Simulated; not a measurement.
# Au3Y3In3, a composed functional: a self-consistent calculation at fixed positions

Program: an electronic-structure code (development build), plane waves with its own PAW datasets. The cell is a known structure type with other elements put in, at an estimated volume, with no exact symmetry. It was generated, and needn't be a real material.

## Input

Lengths are in Å, energies in eV and positions fractional. Keys for the starting density, mixing and convergence are left out.

```yaml
crystal:
  lattice:
    - [3.72082063, 6.47088944, 0.26000999]
    - [-4.08093125, 6.67879881, 0.12371808]
    - [0.06923612, 0.11254444, 4.01502462]
  atoms:
    - { symbol: Au, position: [0.317028, 0.339037, 0.014147] }
    - { symbol: Au, position: [0.678358, 0.600265, 0.049487] }
    - { symbol: "Y", position: [0.560645, 0.38564, 0.589131] }
    - { symbol: "Y", position: [0.39988, 0.989397, 0.499545] }
    - { symbol: "Y", position: [0.978591, 0.585943, 0.447701] }
    - { symbol: Au, position: [0.979921, 0.003557, 0.523564] }
    - { symbol: In, position: [0.254886, 0.746069, 0.020052] }
    - { symbol: In, position: [0.711452, 0.061445, 0.998276] }
    - { symbol: In, position: [0.943843, 0.242454, 0.940614] }
kpoints:
  mp_grid: { grid: [3, 3, 5], shift: [0.5, 0.0, 0.0] }
magnetization:
  spin_polarized: false
scf:
  occupations: { method: cold, width: 0.0233 }
  lower_state_search: "off"
hamiltonian:
  pseudopotentials: { kind: paw }
  xc: { exchange: { slater: 0.64, b88: 0.36 }, correlation: pbe }
basis:
  ecutwfc: 420
```

## Result

- Free energy: -66489.3301 eV per cell, -7387.7033 eV per atom (its zero depends on the PAW datasets)
- Energy extrapolated to zero smearing: -66489.3300 eV per cell
- Valence electrons: 129
- k-points at the start of the run: 23
- Spin: not polarised

Electrons near each atom are the smooth valence density's integral over a sphere (radii in Å: Au 1.40, Y 1.40, In 1.40). The spheres may overlap, only waves up to 11 Å⁻¹ are summed, and the values aren't ionic charges.

| Atom | Electrons |
|---|---|
| Au 1 | 18.00 |
| Au 2 | 17.97 |
| Y 3 | 9.09 |
| Y 4 | 8.75 |
| Y 5 | 8.81 |
| Au 6 | 18.09 |
| In 7 | 11.54 |
| In 8 | 11.77 |
| In 9 | 11.80 |

Long-wave Fourier components of the smooth valence density, as its integral over the cell times exp(-iG·r), in electrons:

| h k l | d, Å | Re | Im |
|---|---|---|---|
| 0 1 0 | 6.867 | -0.64 | -9.88 |
| 1 1 0 | 6.559 | 15.1 | 0.64 |
| 1 0 0 | 6.540 | 3.29 | 4.81 |
| 0 0 1 | 4.008 | 21.8 | 0.25 |
| 1 2 0 | 3.907 | 30.4 | 8.43 |
| 1 -1 0 | 3.895 | 15.2 | 0.22 |
| 2 1 0 | 3.726 | 25.9 | 1.06 |
| 1 0 1 | 3.513 | -15.5 | 3.27 |
| 1 1 1 | 3.513 | -5.45 | 6.66 |
| 0 1 -1 | 3.465 | -28.0 | -11.3 |
| 0 1 1 | 3.458 | -10.4 | -0.73 |
| 0 2 0 | 3.433 | 10.0 | -6.83 |
| 1 1 -1 | 3.334 | -3.88 | -9.79 |
| 1 0 -1 | 3.329 | -13.3 | -1.01 |

This state isn't known to be the ground state.
